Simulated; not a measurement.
# PbBr2F2, a composed functional: a self-consistent calculation at fixed positions

Program: an electronic-structure code (development build), plane waves with its own PAW datasets. The cell is a crystal's, with a point defect. It was generated, and needn't be a real material.

## Input

Lengths are in Å, energies in eV and positions fractional. Keys for the starting density, mixing and convergence are left out.

```yaml
crystal:
  lattice:
    - [4.092383, -0.006907, -0.00467]
    - [-0.006907, 4.095024, -0.006237]
    - [-0.00848, -0.011324, 7.420406]
  atoms:
    - { symbol: Pb, position: [0.010221, 0.498602, 0.206502] }
    - { symbol: Br, position: [0.980469, 0.501257, 0.652029] }
    - { symbol: Br, position: [0.565682, 0.984816, 0.356064] }
    - { symbol: F, position: [0.557899, 0.450406, 0.006245] }
    - { symbol: F, position: [0.989582, 0.993997, 0.99242] }
kpoints:
  mp_grid: { grid: [5, 5, 3], shift: [0.0, 0.5, 0.5] }
magnetization:
  spin_polarized: false
scf:
  occupations: { method: fermi_dirac }
  lower_state_search: "off"
hamiltonian:
  pseudopotentials: { kind: paw }
  xc:
    exchange: { pbe: { weight: 1.0, kappa: 0.625, mu: 0.1905 } }
    correlation: pbe
basis:
  ecutwfc: 420
```

## Result

- Free energy: -18987.9439 eV per cell, -3797.5888 eV per atom (its zero depends on the PAW datasets)
- Energy extrapolated to zero smearing: -18987.8031 eV per cell
- Valence electrons: 42
- k-points at the start of the run: 38
- Spin: not polarised

Electrons near each atom are the smooth valence density's integral over a sphere (radii in Å: Pb 1.40, Br 1.40, F 0.96). The spheres may overlap, only waves up to 11 Å⁻¹ are summed, and the values aren't ionic charges.

| Atom | Electrons |
|---|---|
| Pb 1 | 11.71 |
| Br 2 | 5.70 |
| Br 3 | 5.95 |
| F 4 | 6.55 |
| F 5 | 6.53 |

Long-wave Fourier components of the smooth valence density, as its integral over the cell times exp(-iG·r), in electrons:

| h k l | d, Å | Re | Im |
|---|---|---|---|
| 0 0 1 | 7.420 | 9.74 | -11.4 |
| 0 1 0 | 4.095 | -9.08 | -1.29 |
| 1 0 0 | 4.092 | 10.0 | 4.24 |
| 0 0 2 | 3.710 | 2.22 | -4.28 |
| 0 1 -1 | 3.590 | -2.19 | -4.86 |
| 1 0 -1 | 3.587 | 2.24 | 3.43 |
| 0 1 1 | 3.581 | -2.00 | 1.19 |
| 1 0 1 | 3.580 | 2.90 | -1.09 |
| 1 -1 0 | 2.900 | -2.47 | -1.71 |
| 1 1 0 | 2.890 | -1.51 | 1.20 |
| 0 1 -2 | 2.754 | 6.65 | -10.2 |
| 1 0 -2 | 2.752 | -4.95 | 9.10 |
| 1 0 2 | 2.746 | -6.47 | -4.62 |
| 0 1 2 | 2.745 | 5.83 | 7.41 |

This state isn't known to be the ground state.
